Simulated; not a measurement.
# Se4Cu2Al2, r2SCAN: a self-consistent calculation at fixed positions

Program: an electronic-structure code (development build), plane waves with its own PAW datasets. The cell is disordered. It was generated, and needn't be a real material.

## Input

Lengths are in Å, energies in eV and positions fractional. Keys for the starting density, mixing and convergence are left out.

```yaml
crystal:
  lattice:
    - [5.17713, 0.955188, 0.715294]
    - [0.350236, 6.500171, 0.537043]
    - [1.700328, -0.219061, 5.479983]
  atoms:
    - { symbol: Se, position: [0.150043, 0.917321, 0.978796] }
    - { symbol: Se, position: [0.193504, 0.498197, 0.130132] }
    - { symbol: Se, position: [0.78527, 0.364867, 0.921772] }
    - { symbol: Se, position: [0.631978, 0.736907, 0.209979] }
    - { symbol: Cu, position: [0.095742, 0.126222, 0.450296] }
    - { symbol: Cu, position: [0.259813, 0.530587, 0.606694] }
    - { symbol: Al, position: [0.73815, 0.8463, 0.706404] }
    - { symbol: Al, position: [0.63478, 0.135079, 0.354109] }
kpoints:
  mp_grid: { grid: [4, 3, 4], shift: [0.0, 0.0, 0.0] }
magnetization:
  spin_polarized: false
scf:
  occupations: { method: tetrahedron }
  lower_state_search: "off"
hamiltonian:
  pseudopotentials: { kind: paw }
  xc: r2scan
basis:
  ecutwfc: 500
```

## Result

- Free energy: -36252.6781 eV per cell, -4531.5848 eV per atom (its zero depends on the PAW datasets)
- Valence electrons: 108
- k-points at the start of the run: 26
- Spin: not polarised

Electrons near each atom are the smooth valence density's integral over a sphere (radii in Å: Se 1.40, Cu 1.40, Al 1.40). The spheres may overlap, only waves up to 11 Å⁻¹ are summed, and the values aren't ionic charges.

| Atom | Electrons |
|---|---|
| Se 1 | 14.85 |
| Se 2 | 14.73 |
| Se 3 | 14.84 |
| Se 4 | 14.90 |
| Cu 5 | 18.15 |
| Cu 6 | 18.06 |
| Al 7 | 1.66 |
| Al 8 | 1.80 |

Long-wave Fourier components of the smooth valence density, as the integral over the cell of the density times exp(-iG·r), in electrons:

| h k l | d, Å | Re | Im |
|---|---|---|---|
| 0 1 0 | 6.330 | -15.1 | 1.45 |
| 0 0 1 | 5.230 | 7.47 | -9.48 |
| 1 0 0 | 4.703 | 18.2 | -24.3 |
| 1 0 1 | 4.542 | 2.20 | 19.2 |
| 1 1 0 | 4.303 | 12.1 | -11.7 |
| 0 1 -1 | 4.132 | -13.4 | 15.4 |
| 1 1 1 | 4.075 | -2.11 | 11.0 |
| 0 1 1 | 3.939 | 4.54 | 4.06 |
| 1 -1 0 | 3.403 | 9.18 | 19.4 |
| 1 -1 1 | 3.397 | -10.4 | -37.6 |
| 0 2 0 | 3.165 | 17.7 | -1.21 |
| 1 2 0 | 2.979 | -2.18 | -39.5 |
| 1 0 -1 | 2.948 | -4.29 | 12.2 |
| 1 1 -1 | 2.876 | 14.0 | -19.9 |

This state isn't known to be the ground state.
